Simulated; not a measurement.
# Ge8Nd4Sc4, PBE: a self-consistent calculation at fixed positions

Program: an electronic-structure code (development build), plane waves with its own PAW datasets. The cell is a known structure type with other elements put in, at an estimated volume. It was generated, and needn't be a real material.

## Input

Lengths are in Å, energies in eV and positions fractional. Keys for the starting density, mixing and convergence are left out.

```yaml
crystal:
  lattice:
    - [8.125504, 0.0, 0.0]
    - [0.0, 4.114601, 0.0]
    - [0.0, 0.0, 11.126703]
  atoms:
    - { symbol: Ge, position: [0.22432, 0.25, 0.06731] }
    - { symbol: Ge, position: [0.27568, 0.75, 0.56731] }
    - { symbol: Ge, position: [0.72432, 0.25, 0.43269] }
    - { symbol: Ge, position: [0.77568, 0.75, 0.93269] }
    - { symbol: Ge, position: [0.15469, 0.25, 0.68377] }
    - { symbol: Ge, position: [0.34531, 0.75, 0.18377] }
    - { symbol: Ge, position: [0.65469, 0.25, 0.81623] }
    - { symbol: Ge, position: [0.84531, 0.75, 0.31623] }
    - { symbol: Nd, position: [0.14027, 0.25, 0.36507] }
    - { symbol: Nd, position: [0.35973, 0.75, 0.86507] }
    - { symbol: Nd, position: [0.64027, 0.25, 0.13493] }
    - { symbol: Nd, position: [0.85973, 0.75, 0.63493] }
    - { symbol: Sc, position: [0.4918, 0.25, 0.6097] }
    - { symbol: Sc, position: [0.0082, 0.75, 0.1097] }
    - { symbol: Sc, position: [0.9918, 0.25, 0.8903] }
    - { symbol: Sc, position: [0.5082, 0.75, 0.3903] }
kpoints:
  mp_grid: { grid: [3, 5, 2], shift: [0.5, 0.0, 0.5] }
magnetization:
  spin_polarized: false
scf:
  occupations: { method: fermi_dirac }
  lower_state_search: "off"
hamiltonian:
  pseudopotentials: { kind: paw }
  xc: pbe
basis:
  ecutwfc: 420
```

## Result

- Free energy: -72231.9561 eV per cell, -4514.4973 eV per atom (its zero depends on the PAW datasets)
- Energy extrapolated to zero smearing: -72230.5961 eV per cell
- Valence electrons: 212
- k-points at the start of the run: 6
- Spin: not polarised

Electrons near each atom are the smooth valence density's integral over a sphere (radii in Å: Ge 1.40, Nd 1.40, Sc 1.40). The spheres may overlap, only waves up to 11 Å⁻¹ are summed, and the values aren't ionic charges.

| Atom | Electrons |
|---|---|
| Ge 1 | 13.07 |
| Ge 2 | 13.07 |
| Ge 3 | 13.07 |
| Ge 4 | 13.07 |
| Ge 5 | 13.03 |
| Ge 6 | 13.03 |
| Ge 7 | 13.03 |
| Ge 8 | 13.03 |
| Nd 9 | 11.50 |
| Nd 10 | 11.50 |
| Nd 11 | 11.50 |
| Nd 12 | 11.50 |
| Sc 13 | 9.65 |
| Sc 14 | 9.65 |
| Sc 15 | 9.65 |
| Sc 16 | 9.65 |

Long-wave Fourier components of the smooth valence density, as its integral over the cell times exp(-iG·r), in electrons:

| h k l | d, Å | Re | Im |
|---|---|---|---|
| 1 0 1 | 6.562 | 5.82 | 0.00 |
| 1 0 -1 | 6.562 | 5.82 | 0.00 |
| 0 0 2 | 5.563 | 1.09 | 0.00 |
| 1 0 2 | 4.590 | -35.0 | 0.00 |
| 1 0 -2 | 4.590 | 35.0 | 0.00 |
| 2 0 0 | 4.063 | -34.3 | 0.00 |
| 0 1 1 | 3.859 | 16.1 | 0.00 |
| 0 1 -1 | 3.859 | -16.1 | 0.00 |
| 2 0 1 | 3.816 | 4.76 | 0.00 |
| 2 0 -1 | 3.816 | -4.76 | 0.00 |
| 1 1 1 | 3.486 | -6.94 | 0.00 |
| 1 1 -1 | 3.486 | -6.94 | 0.00 |
| 1 -1 1 | 3.486 | 6.94 | 0.00 |
| 1 -1 -1 | 3.486 | 6.94 | 0.00 |

This state isn't known to be the ground state.
